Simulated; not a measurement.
# IrRb2F6, PBE: a self-consistent calculation at fixed positions

Program: an electronic-structure code (development build), plane waves with its own PAW datasets. The cell is strained, with displaced atoms. It was generated, and needn't be a real material.

## Input

Lengths are in Å, energies in eV and positions fractional. Keys for the starting density, mixing and convergence are left out.

```yaml
crystal:
  lattice:
    - [3.063764, 4.764647, -0.134054]
    - [-2.926298, 4.685281, 0.00602]
    - [-0.112446, -0.05934, 4.943887]
  atoms:
    - { symbol: Ir, position: [0.998875, 0.995647, 0.498299] }
    - { symbol: Rb, position: [0.665081, 0.656274, 0.219989] }
    - { symbol: Rb, position: [0.328725, 0.328011, 0.794382] }
    - { symbol: F, position: [0.149822, 0.172563, 0.257732] }
    - { symbol: F, position: [0.707052, 0.130183, 0.286043] }
    - { symbol: F, position: [0.155551, 0.67293, 0.277755] }
    - { symbol: F, position: [0.305254, 0.860466, 0.711289] }
    - { symbol: F, position: [0.851587, 0.844713, 0.714098] }
    - { symbol: F, position: [0.848951, 0.295566, 0.738069] }
kpoints:
  mp_grid: { grid: [4, 4, 4], shift: [0.0, 0.0, 0.0] }
magnetization:
  spin_polarized: false
scf:
  occupations: { method: fermi_dirac }
  lower_state_search: "off"
hamiltonian:
  pseudopotentials: { kind: paw }
  xc: pbe
basis:
  ecutwfc: 420
```

## Result

- Free energy: -23321.9313 eV per cell, -2591.3257 eV per atom (its zero depends on the PAW datasets)
- Energy extrapolated to zero smearing: -23321.8161 eV per cell
- Valence electrons: 77
- k-points at the start of the run: 36
- Spin: not polarised

Electrons near each atom are the smooth valence density's integral over a sphere (radii in Å: Ir 1.40, Rb 1.40, F 0.96). The spheres may overlap, only waves up to 11 Å⁻¹ are summed, and the values aren't ionic charges.

| Atom | Electrons |
|---|---|
| Ir 1 | 17.34 |
| Rb 2 | 7.48 |
| Rb 3 | 7.48 |
| F 4 | 6.72 |
| F 5 | 6.84 |
| F 6 | 6.71 |
| F 7 | 6.79 |
| F 8 | 6.82 |
| F 9 | 6.73 |

Long-wave Fourier components of the smooth valence density, as its integral over the cell times exp(-iG·r), in electrons:

| h k l | d, Å | Re | Im |
|---|---|---|---|
| 1 0 0 | 5.117 | 18.3 | -0.09 |
| 0 1 0 | 4.994 | 17.1 | -0.59 |
| 0 0 1 | 4.939 | -16.8 | -0.42 |
| 1 1 0 | 4.723 | 15.5 | 0.79 |
| 1 0 -1 | 3.650 | -14.0 | -0.56 |
| 0 1 1 | 3.556 | -13.7 | -0.61 |
| 0 1 -1 | 3.469 | -14.7 | -3.73 |
| 1 0 1 | 3.464 | -12.7 | -0.96 |
| 1 1 -1 | 3.456 | -14.1 | -2.33 |
| 1 1 1 | 3.372 | -12.7 | -0.67 |
| 1 -1 0 | 2.992 | 8.29 | 1.98 |
| 2 1 0 | 2.818 | 6.78 | 2.94 |
| 1 2 0 | 2.756 | 6.16 | 0.92 |
| 1 -1 -1 | 2.612 | -7.39 | 0.30 |

This state isn't known to be the ground state.
